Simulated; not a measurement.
# F6TiK2, PBE: a self-consistent calculation at fixed positions

Program: an electronic-structure code (development build), plane waves with its own PAW datasets. The cell matches entry 2310962 of the Crystallography Open Database, at 1.043 times its volume per atom.

## Input

Lengths are in Å, energies in eV and positions fractional. Keys for the starting density, mixing and convergence are left out.

```yaml
crystal:
  lattice:
    - [5.796029, 0.0, 0.0]
    - [-2.898015, 5.019513, 0.0]
    - [0.0, 0.0, 4.722014]
  atoms:
    - { symbol: F, position: [0.156, 0.844, 0.244] }
    - { symbol: F, position: [0.156, 0.312, 0.244] }
    - { symbol: F, position: [0.688, 0.844, 0.244] }
    - { symbol: F, position: [0.844, 0.156, 0.756] }
    - { symbol: F, position: [0.312, 0.156, 0.756] }
    - { symbol: F, position: [0.844, 0.688, 0.756] }
    - { symbol: Ti, position: [0.0, 0.0, 0.0] }
    - { symbol: K, position: [0.3333, 0.6667, 0.7] }
    - { symbol: K, position: [0.6667, 0.3333, 0.3] }
kpoints:
  mp_grid: { grid: [4, 4, 4], shift: [0.0, 0.0, 0.0] }
magnetization:
  spin_polarized: false
scf:
  occupations: { method: fermi_dirac }
  lower_state_search: "off"
hamiltonian:
  pseudopotentials: { kind: paw }
  xc: pbe
basis:
  ecutwfc: 420
```

## Result

- Free energy: -10437.8172 eV per cell, -1159.7575 eV per atom (its zero depends on the PAW datasets)
- Energy extrapolated to zero smearing: -10437.8172 eV per cell
- Valence electrons: 72
- k-points at the start of the run: 24
- Spin: not polarised

Electrons near each atom are the smooth valence density's integral over a sphere (radii in Å: F 0.96, Ti 1.40, K 1.40). The spheres may overlap, only waves up to 11 Å⁻¹ are summed, and the values aren't ionic charges.

| Atom | Electrons |
|---|---|
| F 1 | 6.69 |
| F 2 | 6.69 |
| F 3 | 6.69 |
| F 4 | 6.69 |
| F 5 | 6.69 |
| F 6 | 6.69 |
| Ti 7 | 11.69 |
| K 8 | 7.81 |
| K 9 | 7.81 |

Long-wave Fourier components of the smooth valence density, as its integral over the cell times exp(-iG·r), in electrons:

| h k l | d, Å | Re | Im |
|---|---|---|---|
| 1 0 0 | 5.019 | 12.0 | 0.00 |
| 0 1 0 | 5.019 | 12.0 | 0.00 |
| 1 -1 0 | 5.019 | 12.0 | 0.00 |
| 0 0 1 | 4.722 | 6.39 | 0.00 |
| 1 0 1 | 3.439 | 10.5 | 0.00 |
| 1 0 -1 | 3.439 | 9.11 | 0.00 |
| 0 1 1 | 3.439 | 9.11 | 0.00 |
| 0 1 -1 | 3.439 | 10.5 | 0.00 |
| 1 -1 1 | 3.439 | 9.11 | 0.00 |
| 1 -1 -1 | 3.439 | 10.5 | 0.00 |
| 1 1 0 | 2.898 | 6.33 | 0.00 |
| 2 -1 0 | 2.898 | 6.33 | 0.00 |
| 1 -2 0 | 2.898 | 6.33 | 0.00 |
| 2 0 0 | 2.510 | -12.5 | 0.00 |

This state isn't known to be the ground state.
